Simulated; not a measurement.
# BaSm2CoO5, PBE: a self-consistent calculation at fixed positions

Program: an electronic-structure code (development build), plane waves with its own PAW datasets. The cell matches entry 2002440 of the Crystallography Open Database, at 1.050 times its volume per atom.

## Input

Lengths are in Å, energies in eV and positions fractional. Keys for the starting density, mixing and convergence are left out.

```yaml
crystal:
  lattice:
    - [0.0, 5.998936, 0.0]
    - [3.849563, 0.0, 0.0]
    - [1.924781, 2.999468, -5.946599]
  atoms:
    - { symbol: Ba, position: [0.0, 0.0, 0.0] }
    - { symbol: Sm, position: [0.7033, 0.2033, 0.5934] }
    - { symbol: Sm, position: [0.2967, 0.7967, 0.4066] }
    - { symbol: Co, position: [0.5, 0.5, 0.0] }
    - { symbol: O, position: [0.5, 0.0, 0.0] }
    - { symbol: O, position: [0.11, 0.353, 0.294] }
    - { symbol: O, position: [0.596, 0.353, 0.294] }
    - { symbol: O, position: [0.89, 0.647, 0.706] }
    - { symbol: O, position: [0.404, 0.647, 0.706] }
kpoints:
  mp_grid: { grid: [4, 5, 3], shift: [0.5, 0.0, 0.5] }
magnetization:
  spin_polarized: false
scf:
  occupations: { method: fermi_dirac }
  lower_state_search: "off"
hamiltonian:
  pseudopotentials: { kind: paw }
  xc: pbe
basis:
  ecutwfc: 420
```

## Result

- Free energy: -30402.9630 eV per cell, -3378.1070 eV per atom (its zero depends on the PAW datasets)
- Energy extrapolated to zero smearing: -30402.1650 eV per cell
- Valence electrons: 89
- k-points at the start of the run: 30
- Spin: not polarised

Electrons near each atom are the smooth valence density's integral over a sphere (radii in Å: Ba 1.40, Sm 1.40, Co 1.39, O 0.95). The spheres may overlap, only waves up to 11 Å⁻¹ are summed, and the values aren't ionic charges.

| Atom | Electrons |
|---|---|
| Ba 1 | 7.33 |
| Sm 2 | 13.73 |
| Sm 3 | 13.73 |
| Co 4 | 16.77 |
| O 5 | 5.69 |
| O 6 | 5.58 |
| O 7 | 5.58 |
| O 8 | 5.58 |
| O 9 | 5.58 |

Long-wave Fourier components of the smooth valence density, as its integral over the cell times exp(-iG·r), in electrons:

| h k l | d, Å | Re | Im |
|---|---|---|---|
| 0 0 1 | 5.947 | 0.23 | 0.00 |
| 1 0 0 | 5.356 | -22.0 | 0.00 |
| 1 0 1 | 5.356 | -22.0 | 0.00 |
| 0 1 0 | 3.663 | -10.2 | 0.00 |
| 0 1 1 | 3.663 | -10.2 | 0.00 |
| 1 0 2 | 3.307 | 1.61 | 0.00 |
| 1 0 -1 | 3.307 | 1.61 | 0.00 |
| 1 -1 0 | 3.240 | -5.73 | 0.00 |
| 1 1 1 | 3.240 | -5.73 | 0.00 |
| 2 0 1 | 2.999 | 19.6 | 0.00 |
| 0 0 2 | 2.973 | 11.7 | 0.00 |
| 1 1 0 | 2.845 | 24.5 | 0.00 |
| 1 -1 1 | 2.845 | 24.5 | 0.00 |
| 1 -1 -1 | 2.845 | 24.5 | 0.00 |

This state isn't known to be the ground state.
